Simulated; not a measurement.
# MgCl2O2H4, r2SCAN0: a self-consistent calculation at fixed positions

Program: an electronic-structure code (development build), plane waves with its own PAW datasets. The cell matches entry 2102790 of the Crystallography Open Database, at 0.985 times its volume per atom.

## Input

Lengths are in Å, energies in eV and positions fractional. Keys for the starting density, mixing and convergence are left out.

```yaml
crystal:
  lattice:
    - [3.69475, 4.264638, 0.0]
    - [3.69475, -4.264638, 0.0]
    - [0.541824, 0.0, -3.591128]
  atoms:
    - { symbol: Mg, position: [0.0, 0.0, 0.0] }
    - { symbol: Cl, position: [0.23723, 0.23723, 0.4412] }
    - { symbol: Cl, position: [0.76277, 0.76277, 0.5588] }
    - { symbol: O, position: [0.2342, 0.7658, 0.0] }
    - { symbol: O, position: [0.7658, 0.2342, 0.0] }
    - { symbol: H, position: [0.40955, 0.80195, 0.977] }
    - { symbol: H, position: [0.19805, 0.59045, 0.023] }
    - { symbol: H, position: [0.59045, 0.19805, 0.023] }
    - { symbol: H, position: [0.80195, 0.40955, 0.977] }
kpoints:
  mp_grid: { grid: [2, 2, 4], shift: [0, 0, 0] }
magnetization:
  spin_polarized: false
scf:
  occupations: { method: fermi_dirac }
hamiltonian:
  pseudopotentials: { kind: paw }
  xc: r2scan0
basis:
  ecutwfc: 500
```

## Result

The hybrid ran on the mesh above. Its free energy and density were then corrected to a 3×3×5 mesh, by adding the change that an r2SCAN run showed between the two meshes.

- Free energy: -5300.8078 eV per cell, -588.9786 eV per atom (its zero depends on the PAW datasets)
- Valence electrons: 40
- k-points at the start of the run: 9
- Spin: not polarised

Electrons near each atom are the smooth valence density's integral over a sphere (radii in Å: Mg 1.40, Cl 1.28, O 0.95, H 0.66). The spheres may overlap, only waves up to 11 Å⁻¹ are summed, and the values aren't ionic charges.

| Atom | Electrons |
|---|---|
| Mg 1 | 9.32 |
| Cl 2 | 6.29 |
| Cl 3 | 6.29 |
| O 4 | 6.06 |
| O 5 | 6.06 |
| H 6 | 1.02 |
| H 7 | 1.02 |
| H 8 | 1.02 |
| H 9 | 1.02 |

Long-wave Fourier components of the smooth valence density, as its integral over the cell times exp(-iG·r), in electrons:

| h k l | d, Å | Re | Im |
|---|---|---|---|
| 0 1 0 | 5.549 | 9.89 | 0.00 |
| 1 0 0 | 5.549 | 9.89 | 0.00 |
| 1 -1 0 | 4.265 | 5.72 | 0.00 |
| 1 1 0 | 3.653 | 9.58 | 0.00 |
| 0 0 1 | 3.591 | 11.2 | 0.00 |
| 0 1 1 | 3.184 | 4.21 | 0.00 |
| 1 0 1 | 3.184 | 4.21 | 0.00 |
| 0 1 -1 | 2.870 | 9.29 | 0.00 |
| 1 0 -1 | 2.870 | 9.29 | 0.00 |
| 1 1 1 | 2.776 | 21.6 | 0.00 |
| 0 2 0 | 2.775 | -8.32 | 0.00 |
| 2 0 0 | 2.775 | -8.32 | 0.00 |
| 1 -1 1 | 2.747 | -8.60 | 0.00 |
| 1 -1 -1 | 2.747 | -8.60 | 0.00 |

This state isn't known to be the ground state.
